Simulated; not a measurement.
# Bi4Te2CdS9, PBEsol: a self-consistent calculation at fixed positions

Program: an electronic-structure code (development build), plane waves with its own PAW datasets. The cell is a slab in vacuum. It was generated, and needn't be a real material.

## Input

Lengths are in Å, energies in eV and positions fractional. Keys for the starting density, mixing and convergence are left out.

```yaml
crystal:
  lattice:
    - [4.10153, 0.0, 0.0]
    - [-2.015051, 6.771653, 0.0]
    - [0.0, 0.0, 30.4195819]
  atoms:
    - { symbol: Bi, position: [0.778651, 0.522986, 0.29234314] }
    - { symbol: Bi, position: [0.298959, 0.642026, 0.41618616] }
    - { symbol: Bi, position: [0.485271, 0.995057, 0.63803284] }
    - { symbol: Bi, position: [0.751896, 0.539407, 0.57566709] }
    - { symbol: Te, position: [0.204705, 0.425023, 0.69957385] }
    - { symbol: Te, position: [0.057988, 0.121095, 0.51445397] }
    - { symbol: Cd, position: [0.035319, 0.073062, 0.35089545] }
    - { symbol: S, position: [0.643666, 0.366104, 0.37080196] }
    - { symbol: S, position: [0.414401, 0.807616, 0.3368166] }
    - { symbol: S, position: [0.11748, 0.243908, 0.27776592] }
    - { symbol: S, position: [0.922454, 0.908538, 0.43346566] }
    - { symbol: S, position: [0.111337, 0.272579, 0.6085336] }
    - { symbol: S, position: [0.834565, 0.713831, 0.66369406] }
    - { symbol: S, position: [0.43488, 0.822616, 0.54909589] }
    - { symbol: S, position: [0.55102, 0.174288, 0.72223409] }
    - { symbol: S, position: [0.701955, 0.35494, 0.49504814] }
kpoints:
  mp_grid: { grid: [5, 3, 1], shift: [0.5, 0.0, 0.0] }
magnetization:
  spin_polarized: false
scf:
  occupations: { method: fermi_dirac }
hamiltonian:
  pseudopotentials: { kind: paw }
  xc: pbesol
basis:
  ecutwfc: 420
```

## Result

- Free energy: -78921.1620 eV per cell, -4932.5726 eV per atom (its zero depends on the PAW datasets)
- Energy extrapolated to zero smearing: -78921.0622 eV per cell
- Valence electrons: 166
- k-points at the start of the run: 8
- Spin: not polarised

Electrons near each atom are the smooth valence density's integral over a sphere (radii in Å: Bi 1.40, Te 1.40, Cd 1.40, S 1.32). The spheres may overlap, only waves up to 11 Å⁻¹ are summed, and the values aren't ionic charges.

| Atom | Electrons |
|---|---|
| Bi 1 | 12.62 |
| Bi 2 | 12.60 |
| Bi 3 | 12.61 |
| Bi 4 | 12.63 |
| Te 5 | 13.85 |
| Te 6 | 13.86 |
| Cd 7 | 18.63 |
| S 8 | 5.18 |
| S 9 | 5.20 |
| S 10 | 5.17 |
| S 11 | 5.17 |
| S 12 | 5.15 |
| S 13 | 5.12 |
| S 14 | 5.12 |
| S 15 | 5.06 |
| S 16 | 5.17 |

Long-wave Fourier components of the smooth valence density, as its integral over the cell times exp(-iG·r), in electrons:

| h k l | d, Å | Re | Im |
|---|---|---|---|
| 0 0 1 | 30.420 | -106 | -4.50 |
| 0 0 2 | 15.210 | -3.35 | 2.03 |
| 0 0 3 | 10.140 | 48.8 | 5.72 |
| 0 0 4 | 7.605 | -16.2 | -12.2 |
| 0 1 0 | 6.772 | -3.79 | -14.2 |
| 0 1 1 | 6.610 | 0.89 | 1.24 |
| 0 1 -1 | 6.610 | -8.22 | 7.70 |
| 0 1 2 | 6.186 | 7.26 | 14.4 |
| 0 1 -2 | 6.186 | 15.6 | 2.20 |
| 0 0 5 | 6.084 | -19.5 | 14.3 |
| 0 1 3 | 5.631 | 1.35 | -6.05 |
| 0 1 -3 | 5.631 | -3.93 | 1.86 |
| 0 0 6 | 5.070 | 13.9 | -12.8 |
| 0 1 4 | 5.057 | -20.2 | -18.9 |

This state isn't known to be the ground state.
